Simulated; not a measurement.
# S6MoNa, PBE with spin-orbit coupling: a self-consistent calculation at fixed positions

Program: an electronic-structure code (development build), plane waves with its own PAW datasets. The cell is a known structure type with other elements put in, at an estimated volume. It was generated, and needn't be a real material.

## Input

Lengths are in Å, energies in eV and positions fractional. Keys for the starting density, mixing and convergence are left out.

```yaml
crystal:
  lattice:
    - [0.0, 4.738247, 4.738247]
    - [4.738247, 0.0, 4.738247]
    - [4.738247, 4.738247, 0.0]
  atoms:
    - { symbol: S, position: [0.788, 0.212, 0.212] }
    - { symbol: S, position: [0.212, 0.788, 0.212] }
    - { symbol: S, position: [0.212, 0.788, 0.788] }
    - { symbol: S, position: [0.788, 0.212, 0.788] }
    - { symbol: S, position: [0.212, 0.212, 0.788] }
    - { symbol: S, position: [0.788, 0.788, 0.212] }
    - { symbol: Mo, position: [0.0, 0.0, 0.0], spin: 2, spin_axis: [0.0, 0.70711, 0.70711] }
    - { symbol: Na, position: [0.5, 0.5, 0.5] }
kpoints:
  mp_grid: { grid: [4, 4, 4], shift: [0.0, 0.0, 0.0] }
magnetization:
  noncollinear: true
  spin_orbit: true
scf:
  occupations: { method: cold, width: 0.0242 }
hamiltonian:
  pseudopotentials: { kind: paw_fr }
  xc: pbe
total_charge: -2
basis:
  ecutwfc: 420
```

## Result

- Free energy: -11837.9238 eV per cell, -1479.7405 eV per atom (its zero depends on the PAW datasets)
- Energy extrapolated to zero smearing: -11837.9243 eV per cell
- Valence electrons: 61
- k-points at the start of the run: 18
- Spin: spinor wavefunctions
- Total spin moment of the cell: about (0.0, 0.2, 0.2) μB

Electrons near each atom are the smooth valence density's integral over a sphere (radii in Å: S 1.32, Mo 1.40, Na 1.40). The spheres may overlap, only waves up to 11 Å⁻¹ are summed, and the values aren't ionic charges. The spin moments are the program's own, under a smooth weight round each atom that overlaps its neighbours', so an atom can show some of a neighbour's spin and they needn't add up to the total.

| Atom | Electrons | Spin moment (x, y, z), μB |
|---|---|---|
| S 1 | 5.76 | 0.00, 0.07, 0.07 |
| S 2 | 5.76 | 0.00, 0.00, 0.00 |
| S 3 | 5.76 | 0.00, 0.07, 0.07 |
| S 4 | 5.76 | 0.00, 0.00, 0.00 |
| S 5 | 5.76 | 0.00, 0.00, 0.00 |
| S 6 | 5.76 | 0.00, 0.00, 0.00 |
| Mo 7 | 15.36 | 0.00, 0.00, 0.00 |
| Na 8 | 8.45 | 0.00, 0.00, 0.00 |

Long-wave Fourier components of the smooth valence density, as its integral over the cell times exp(-iG·r), in electrons:

| h k l | d, Å | Re | Im |
|---|---|---|---|
| 0 1 0 | 5.471 | 10.1 | 0.00 |
| 1 0 0 | 5.471 | 10.1 | 0.00 |
| 1 1 1 | 5.471 | 10.1 | 0.00 |
| 0 0 1 | 5.471 | 10.1 | 0.00 |
| 0 1 1 | 4.738 | 28.2 | 0.00 |
| 1 0 1 | 4.738 | 28.2 | 0.00 |
| 1 1 0 | 4.738 | 28.2 | 0.00 |
| 1 2 1 | 3.350 | 10.6 | 0.00 |
| 1 -1 0 | 3.350 | 10.6 | 0.00 |
| 2 1 1 | 3.350 | 10.6 | 0.00 |
| 0 1 -1 | 3.350 | 10.6 | 0.00 |
| 1 0 -1 | 3.350 | 10.6 | 0.00 |
| 1 1 2 | 3.350 | 10.6 | 0.00 |
| 0 2 0 | 2.736 | 1.55 | 0.00 |

This state isn't known to be the ground state.
